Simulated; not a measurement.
# F6NaMnCs2, PBE: a self-consistent calculation at fixed positions

Program: an electronic-structure code (development build), plane waves with its own PAW datasets. The cell is strained, with displaced atoms. It was generated, and needn't be a real material.

## Input

Lengths are in Å, energies in eV and positions fractional. Keys for the starting density, mixing and convergence are left out.

```yaml
crystal:
  lattice:
    - [-0.179839, 4.345763, 4.461909]
    - [4.485501, -0.093094, 4.375164]
    - [4.477592, 4.25111, -0.085185]
  atoms:
    - { symbol: F, position: [0.785283, 0.20637, 0.248742] }
    - { symbol: F, position: [0.229245, 0.760615, 0.229906] }
    - { symbol: F, position: [0.214547, 0.791278, 0.794863] }
    - { symbol: F, position: [0.789467, 0.148132, 0.835843] }
    - { symbol: F, position: [0.190145, 0.213, 0.817031] }
    - { symbol: F, position: [0.770226, 0.80385, 0.218736] }
    - { symbol: Na, position: [0.513675, 0.509816, 0.496167] }
    - { symbol: Mn, position: [0.995394, 0.008654, 0.022483] }
    - { symbol: Cs, position: [0.232258, 0.239726, 0.260311] }
    - { symbol: Cs, position: [0.754243, 0.744078, 0.731804] }
kpoints:
  mp_grid: { grid: [4, 4, 4], shift: [0.0, 0.5, 0.5] }
magnetization:
  spin_polarized: false
scf:
  occupations: { method: fermi_dirac }
  lower_state_search: "off"
hamiltonian:
  pseudopotentials: { kind: paw }
  xc: pbe
basis:
  ecutwfc: 420
```

## Result

- Free energy: -21584.8192 eV per cell, -2158.4819 eV per atom (its zero depends on the PAW datasets)
- Energy extrapolated to zero smearing: -21584.6320 eV per cell
- Valence electrons: 84
- k-points at the start of the run: 32
- Spin: not polarised

Electrons near each atom are the smooth valence density's integral over a sphere (radii in Å: F 0.96, Na 1.40, Mn 1.40, Cs 1.40). The spheres may overlap, only waves up to 11 Å⁻¹ are summed, and the values aren't ionic charges.

| Atom | Electrons |
|---|---|
| F 1 | 6.70 |
| F 2 | 6.70 |
| F 3 | 6.68 |
| F 4 | 6.77 |
| F 5 | 6.74 |
| F 6 | 6.72 |
| Na 7 | 8.16 |
| Mn 8 | 15.97 |
| Cs 9 | 6.70 |
| Cs 10 | 6.71 |

Long-wave Fourier components of the smooth valence density, as its integral over the cell times exp(-iG·r), in electrons:

| h k l | d, Å | Re | Im |
|---|---|---|---|
| 1 0 0 | 5.281 | 14.6 | 1.30 |
| 0 1 0 | 5.152 | 16.7 | 1.03 |
| 0 0 1 | 5.134 | 13.8 | -3.66 |
| 1 1 1 | 5.010 | 12.5 | -1.51 |
| 0 1 1 | 4.566 | 22.6 | -3.04 |
| 1 1 0 | 4.459 | 23.2 | -0.25 |
| 1 0 1 | 4.342 | 23.8 | -1.18 |
| 1 0 -1 | 3.252 | 15.3 | -0.92 |
| 1 -1 0 | 3.215 | 16.1 | 6.07 |
| 1 2 1 | 3.131 | 14.0 | 3.06 |
| 0 1 -1 | 3.112 | 17.6 | -2.59 |
| 2 1 1 | 3.110 | 14.0 | -3.69 |
| 1 1 2 | 3.082 | 14.0 | -0.02 |
| 1 -1 -1 | 2.797 | 1.06 | 2.25 |

This state isn't known to be the ground state.
